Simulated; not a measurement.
# K2NiP4, PBE: a self-consistent calculation at fixed positions

Program: an electronic-structure code (development build), plane waves with its own PAW datasets. The cell is a known structure type with other elements put in, then strained and with its atoms displaced. It was generated, and needn't be a real material.

## Input

Lengths are in Å, energies in eV and positions fractional. Keys for the starting density, mixing and convergence are left out.

```yaml
crystal:
  lattice:
    - [0.085353, 4.414303, 0.006299]
    - [4.362336, 0.085353, -0.034959]
    - [2.280853, 2.239557, -7.270122]
  atoms:
    - { symbol: K, position: [0.421094, 0.369053, 0.288266] }
    - { symbol: K, position: [0.630362, 0.620748, 0.700036] }
    - { symbol: Ni, position: [0.011122, 0.021844, 0.007542] }
    - { symbol: P, position: [0.499658, 0.037762, 0.967089] }
    - { symbol: P, position: [0.996112, 0.482118, 0.003557] }
    - { symbol: P, position: [0.118328, 0.190215, 0.701028] }
    - { symbol: P, position: [0.873492, 0.856406, 0.294362] }
kpoints:
  mp_grid: { grid: [4, 4, 3], shift: [0.5, 0.0, 0.5] }
magnetization:
  spin_polarized: false
scf:
  occupations: { method: fermi_dirac }
  lower_state_search: "off"
hamiltonian:
  pseudopotentials: { kind: paw }
  xc: pbe
basis:
  ecutwfc: 420
```

## Result

- Free energy: -11934.9196 eV per cell, -1704.9885 eV per atom (its zero depends on the PAW datasets)
- Energy extrapolated to zero smearing: -11934.8494 eV per cell
- Valence electrons: 56
- k-points at the start of the run: 24
- Spin: not polarised

Electrons near each atom are the smooth valence density's integral over a sphere (radii in Å: K 1.40, Ni 1.38, P 1.39). The spheres may overlap, only waves up to 11 Å⁻¹ are summed, and the values aren't ionic charges.

| Atom | Electrons |
|---|---|
| K 1 | 7.99 |
| K 2 | 8.04 |
| Ni 3 | 18.85 |
| P 4 | 4.52 |
| P 5 | 4.64 |
| P 6 | 4.32 |
| P 7 | 4.47 |

Long-wave Fourier components of the smooth valence density, as its integral over the cell times exp(-iG·r), in electrons:

| h k l | d, Å | Re | Im |
|---|---|---|---|
| 0 0 1 | 7.255 | 18.5 | -0.23 |
| 1 0 0 | 4.225 | 9.57 | 0.77 |
| 1 0 1 | 4.217 | 13.3 | -1.70 |
| 0 1 1 | 4.194 | 12.9 | -4.18 |
| 0 1 0 | 4.157 | 9.04 | -3.79 |
| 0 0 2 | 3.627 | 5.11 | -1.38 |
| 1 0 -1 | 3.265 | 19.0 | -1.55 |
| 0 1 2 | 3.264 | 20.5 | -1.50 |
| 1 0 2 | 3.254 | 20.7 | -4.38 |
| 0 1 -1 | 3.213 | 19.2 | -1.80 |
| 1 1 1 | 3.163 | 23.2 | -5.05 |
| 1 -1 0 | 3.042 | 23.5 | -0.66 |
| 1 1 2 | 2.909 | 2.45 | -4.03 |
| 1 1 0 | 2.890 | 10.4 | -2.66 |

This state isn't known to be the ground state.
